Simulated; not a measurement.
# Cs2Cd2F6, r2SCAN: a self-consistent calculation at fixed positions

Program: an electronic-structure code (development build), plane waves with its own PAW datasets. The cell is disordered. It was generated, and needn't be a real material. It carries a charge of +1 e.

## Input

Lengths are in Å, energies in eV and positions fractional. Keys for the starting density, mixing and convergence are left out.

```yaml
crystal:
  lattice:
    - [6.334688, -0.202147, 1.580233]
    - [0.034637, 5.126964, 0.1155]
    - [-1.28431, -0.241316, 6.031304]
  atoms:
    - { symbol: Cs, position: [0.849192, 0.82777, 0.355655] }
    - { symbol: Cs, position: [0.725553, 0.317105, 0.862242] }
    - { symbol: Cd, position: [0.351064, 0.035728, 0.455509] }
    - { symbol: Cd, position: [0.220471, 0.154661, 0.003992] }
    - { symbol: F, position: [0.259186, 0.764796, 0.173703] }
    - { symbol: F, position: [0.098802, 0.571503, 0.014835] }
    - { symbol: F, position: [0.50263, 0.747154, 0.061817] }
    - { symbol: F, position: [0.457577, 0.383902, 0.24824] }
    - { symbol: F, position: [0.135276, 0.518816, 0.594348] }
    - { symbol: F, position: [0.49509, 0.51848, 0.506158] }
kpoints:
  mp_grid: { grid: [3, 4, 3], shift: [0.0, 0.5, 0.5] }
magnetization:
  spin_polarized: false
scf:
  occupations: { method: cold, width: 0.0962 }
  lower_state_search: "off"
hamiltonian:
  pseudopotentials: { kind: paw }
  xc: r2scan
total_charge: 1
basis:
  ecutwfc: 500
```

## Result

- Free energy: -32765.3993 eV per cell, -3276.5399 eV per atom (its zero depends on the PAW datasets)
- Energy extrapolated to zero smearing: -32765.3965 eV per cell
- Valence electrons: 99
- k-points at the start of the run: 18
- Spin: not polarised

Electrons near each atom are the smooth valence density's integral over a sphere (radii in Å: Cs 1.40, Cd 1.40, F 0.96). The spheres may overlap, only waves up to 11 Å⁻¹ are summed, and the values aren't ionic charges.

| Atom | Electrons |
|---|---|
| Cs 1 | 6.66 |
| Cs 2 | 6.65 |
| Cd 3 | 18.33 |
| Cd 4 | 18.38 |
| F 5 | 6.63 |
| F 6 | 6.63 |
| F 7 | 6.61 |
| F 8 | 6.62 |
| F 9 | 6.58 |
| F 10 | 6.60 |

Long-wave Fourier components of the smooth valence density, as the integral over the cell of the density times exp(-iG·r), in electrons:

| h k l | d, Å | Re | Im |
|---|---|---|---|
| 1 0 0 | 6.527 | -14.8 | -37.3 |
| 0 0 1 | 6.166 | 4.57 | -17.1 |
| 0 1 0 | 5.127 | 2.84 | -4.88 |
| 1 0 1 | 4.564 | 2.20 | 5.18 |
| 1 0 -1 | 4.405 | 20.9 | -14.9 |
| 1 -1 0 | 4.068 | 3.70 | -14.4 |
| 1 1 0 | 3.996 | -11.5 | -10.0 |
| 0 1 -1 | 3.977 | -11.0 | 1.78 |
| 0 1 1 | 3.908 | 6.00 | -11.6 |
| 1 -1 1 | 3.454 | -1.36 | 1.93 |
| 1 1 1 | 3.366 | 0.53 | -10.1 |
| 1 1 -1 | 3.342 | 0.14 | -5.70 |
| 1 -1 -1 | 3.340 | 9.66 | 13.8 |
| 2 0 0 | 3.263 | -9.93 | 3.03 |

This state isn't known to be the ground state.
